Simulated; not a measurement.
# Cu2Ga2Se4, PBE: a self-consistent calculation at fixed positions

Program: an electronic-structure code (development build), plane waves with its own PAW datasets. The cell is a known structure type with other elements put in, at an estimated volume. It was generated, and needn't be a real material.

## Input

Lengths are in Å, energies in eV and positions fractional. Keys for the starting density, mixing and convergence are left out.

```yaml
crystal:
  lattice:
    - [0.0, 5.797224, 0.0]
    - [5.797224, 0.0, 0.0]
    - [2.898612, 2.898612, -5.279909]
  atoms:
    - { symbol: Cu, position: [0.0, 0.0, 0.0] }
    - { symbol: Cu, position: [0.75, 0.25, 0.5] }
    - { symbol: Ga, position: [0.5, 0.5, 0.0] }
    - { symbol: Ga, position: [0.25, 0.75, 0.5] }
    - { symbol: Se, position: [0.375, 0.395, 0.75] }
    - { symbol: Se, position: [0.605, 0.125, 0.25] }
    - { symbol: Se, position: [0.875, 0.855, 0.75] }
    - { symbol: Se, position: [0.145, 0.625, 0.25] }
kpoints:
  mp_grid: { grid: [4, 4, 4], shift: [0.0, 0.0, 0.0] }
magnetization:
  spin_polarized: false
scf:
  occupations: { method: gaussian, width: 0.0713 }
  lower_state_search: "off"
hamiltonian:
  pseudopotentials: { kind: paw }
  xc: pbe
basis:
  ecutwfc: 420
```

## Result

- Free energy: -42696.0547 eV per cell, -5337.0068 eV per atom (its zero depends on the PAW datasets)
- Energy extrapolated to zero smearing: -42696.0547 eV per cell
- Valence electrons: 128
- k-points at the start of the run: 13
- Spin: not polarised

Electrons near each atom are the smooth valence density's integral over a sphere (radii in Å: Cu 1.40, Ga 1.40, Se 1.40). The spheres may overlap, only waves up to 11 Å⁻¹ are summed, and the values aren't ionic charges.

| Atom | Electrons |
|---|---|
| Cu 1 | 18.39 |
| Cu 2 | 18.39 |
| Ga 3 | 12.24 |
| Ga 4 | 12.24 |
| Se 5 | 15.16 |
| Se 6 | 15.16 |
| Se 7 | 15.16 |
| Se 8 | 15.16 |

Long-wave Fourier components of the smooth valence density, as its integral over the cell times exp(-iG·r), in electrons:

| h k l | d, Å | Re | Im |
|---|---|---|---|
| 0 1 0 | 5.082 | 3.60 | -3.60 |
| 0 1 1 | 5.082 | 3.60 | 3.60 |
| 1 0 0 | 5.082 | 3.60 | 3.60 |
| 1 0 1 | 5.082 | 3.60 | -3.60 |
| 1 1 0 | 3.238 | 48.9 | 45.3 |
| 1 1 2 | 3.238 | 48.9 | -45.3 |
| 1 -1 1 | 3.238 | 48.9 | 45.3 |
| 1 -1 -1 | 3.238 | 48.9 | -45.3 |
| 0 1 2 | 3.009 | 7.55 | -7.55 |
| 0 1 -1 | 3.009 | 7.55 | 7.55 |
| 1 0 2 | 3.009 | 7.55 | 7.55 |
| 1 0 -1 | 3.009 | 7.55 | -7.55 |
| 0 2 1 | 2.899 | 4.55 | 0.00 |
| 2 0 1 | 2.899 | 4.55 | 0.00 |

This state isn't known to be the ground state.
